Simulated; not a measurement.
# As2Mg2Ba, r2SCAN: a self-consistent calculation at fixed positions

Program: an electronic-structure code (development build), plane waves with its own PAW datasets. The cell is a known structure type with other elements put in, then strained and with its atoms displaced. It was generated, and needn't be a real material.

## Input

Lengths are in Å, energies in eV and positions fractional. Keys for the starting density, mixing and convergence are left out.

```yaml
crystal:
  lattice:
    - [2.25791, 3.985586, 0.05623]
    - [-2.242195, 3.976513, 0.014288]
    - [0.070939, 0.068861, 7.68661]
  atoms:
    - { symbol: As, position: [0.332847, 0.300463, 0.238119] }
    - { symbol: As, position: [0.642189, 0.684525, 0.714631] }
    - { symbol: Mg, position: [0.259153, 0.400913, 0.642969] }
    - { symbol: Mg, position: [0.69532, 0.635882, 0.396033] }
    - { symbol: Ba, position: [0.990197, 0.024913, 0.005334] }
kpoints:
  mp_grid: { grid: [5, 5, 3], shift: [0.5, 0.0, 0.0] }
magnetization:
  spin_polarized: false
scf:
  occupations: { method: fermi_dirac }
  lower_state_search: "off"
hamiltonian:
  pseudopotentials: { kind: paw }
  xc: r2scan
basis:
  ecutwfc: 500
```

## Result

- Free energy: -19551.4375 eV per cell, -3910.2875 eV per atom (its zero depends on the PAW datasets)
- Energy extrapolated to zero smearing: -19551.4375 eV per cell
- Valence electrons: 60
- k-points at the start of the run: 38
- Spin: not polarised

Electrons near each atom are the smooth valence density's integral over a sphere (radii in Å: As 1.40, Mg 1.40, Ba 1.40). The spheres may overlap, only waves up to 11 Å⁻¹ are summed, and the values aren't ionic charges.

| Atom | Electrons |
|---|---|
| As 1 | 14.12 |
| As 2 | 14.27 |
| Mg 3 | 8.90 |
| Mg 4 | 8.91 |
| Ba 5 | 7.40 |

Long-wave Fourier components of the smooth valence density, as its integral over the cell times exp(-iG·r), in electrons:

| h k l | d, Å | Re | Im |
|---|---|---|---|
| 0 0 1 | 7.685 | -6.97 | 0.96 |
| 1 1 0 | 3.981 | -16.4 | -2.46 |
| 1 0 0 | 3.923 | -11.3 | -1.13 |
| 0 1 0 | 3.911 | -14.9 | 0.16 |
| 0 0 2 | 3.842 | -17.0 | -7.21 |
| 1 1 1 | 3.560 | 19.7 | 5.04 |
| 1 0 1 | 3.530 | -0.23 | -3.60 |
| 1 1 -1 | 3.509 | 1.41 | 2.34 |
| 0 1 -1 | 3.496 | 26.5 | -2.70 |
| 0 1 1 | 3.475 | -0.93 | -8.29 |
| 1 0 -1 | 3.460 | 15.6 | -3.10 |
| 1 1 2 | 2.789 | 22.0 | 0.60 |
| 1 0 2 | 2.780 | 1.66 | 6.14 |
| 0 1 -2 | 2.751 | 15.7 | -0.17 |

This state isn't known to be the ground state.
